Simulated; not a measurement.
# B4Ir4La2, a composed functional: a self-consistent calculation at fixed positions

Program: an electronic-structure code (development build), plane waves with its own PAW datasets. The cell is a known structure type with other elements put in, then strained and with its atoms displaced. It was generated, and needn't be a real material.

## Input

Lengths are in Å, energies in eV and positions fractional. Keys for the starting density, mixing and convergence are left out.

```yaml
crystal:
  lattice:
    - [0.031811, 4.707678, 2.952507]
    - [-0.052399, -4.754437, 3.026897]
    - [5.57544, 0.07228, -3.008723]
  atoms:
    - { symbol: B, position: [0.679999, 0.797387, 0.253959] }
    - { symbol: B, position: [0.029024, 0.451978, 0.223681] }
    - { symbol: B, position: [0.343516, 0.231716, 0.74532] }
    - { symbol: B, position: [0.946149, 0.564355, 0.75249] }
    - { symbol: Ir, position: [0.789174, 0.471322, 0.018804] }
    - { symbol: Ir, position: [0.015566, 0.798832, 0.53525] }
    - { symbol: Ir, position: [0.27197, 0.515117, 0.017232] }
    - { symbol: Ir, position: [0.988827, 0.276047, 0.50267] }
    - { symbol: La, position: [0.359373, 0.147697, 0.233713] }
    - { symbol: La, position: [0.644774, 0.922303, 0.748987] }
kpoints:
  mp_grid: { grid: [4, 4, 3], shift: [0.5, 0.5, 0.5] }
magnetization:
  spin_polarized: false
scf:
  occupations: { method: fermi_dirac }
  lower_state_search: "off"
hamiltonian:
  pseudopotentials: { kind: paw }
  xc: { exchange: pbe, correlation: pbe }
basis:
  ecutwfc: 420
```

## Result

- Free energy: -60869.1944 eV per cell, -6086.9194 eV per atom (its zero depends on the PAW datasets)
- Energy extrapolated to zero smearing: -60869.1223 eV per cell
- Valence electrons: 102
- k-points at the start of the run: 24
- Spin: not polarised

Electrons near each atom are the smooth valence density's integral over a sphere (radii in Å: B 1.15, Ir 1.40, La 1.40). The spheres may overlap, only waves up to 11 Å⁻¹ are summed, and the values aren't ionic charges.

| Atom | Electrons |
|---|---|
| B 1 | 2.98 |
| B 2 | 3.93 |
| B 3 | 2.95 |
| B 4 | 3.03 |
| Ir 5 | 16.78 |
| Ir 6 | 16.25 |
| Ir 7 | 16.45 |
| Ir 8 | 16.20 |
| La 9 | 8.25 |
| La 10 | 8.33 |

Long-wave Fourier components of the smooth valence density, as its integral over the cell times exp(-iG·r), in electrons:

| h k l | d, Å | Re | Im |
|---|---|---|---|
| 0 0 1 | 5.564 | 1.20 | 0.23 |
| 1 -1 0 | 4.730 | -5.21 | 0.85 |
| 0 1 -1 | 4.655 | -19.5 | -6.66 |
| 0 1 0 | 4.603 | -17.6 | -3.77 |
| 1 0 0 | 4.582 | 21.6 | -0.05 |
| 1 0 -1 | 4.569 | -17.2 | -3.34 |
| 1 -1 1 | 3.636 | -7.83 | -0.52 |
| 1 -1 -1 | 3.573 | -0.71 | 1.21 |
| 0 1 -2 | 3.020 | -24.9 | -4.10 |
| 1 1 -1 | 2.989 | 2.66 | -0.41 |
| 1 0 1 | 2.989 | -22.8 | 1.73 |
| 1 0 -2 | 2.978 | 24.5 | 3.87 |
| 0 1 1 | 2.977 | -26.2 | 3.21 |
| 0 0 2 | 2.782 | 23.5 | -9.66 |

This state isn't known to be the ground state.
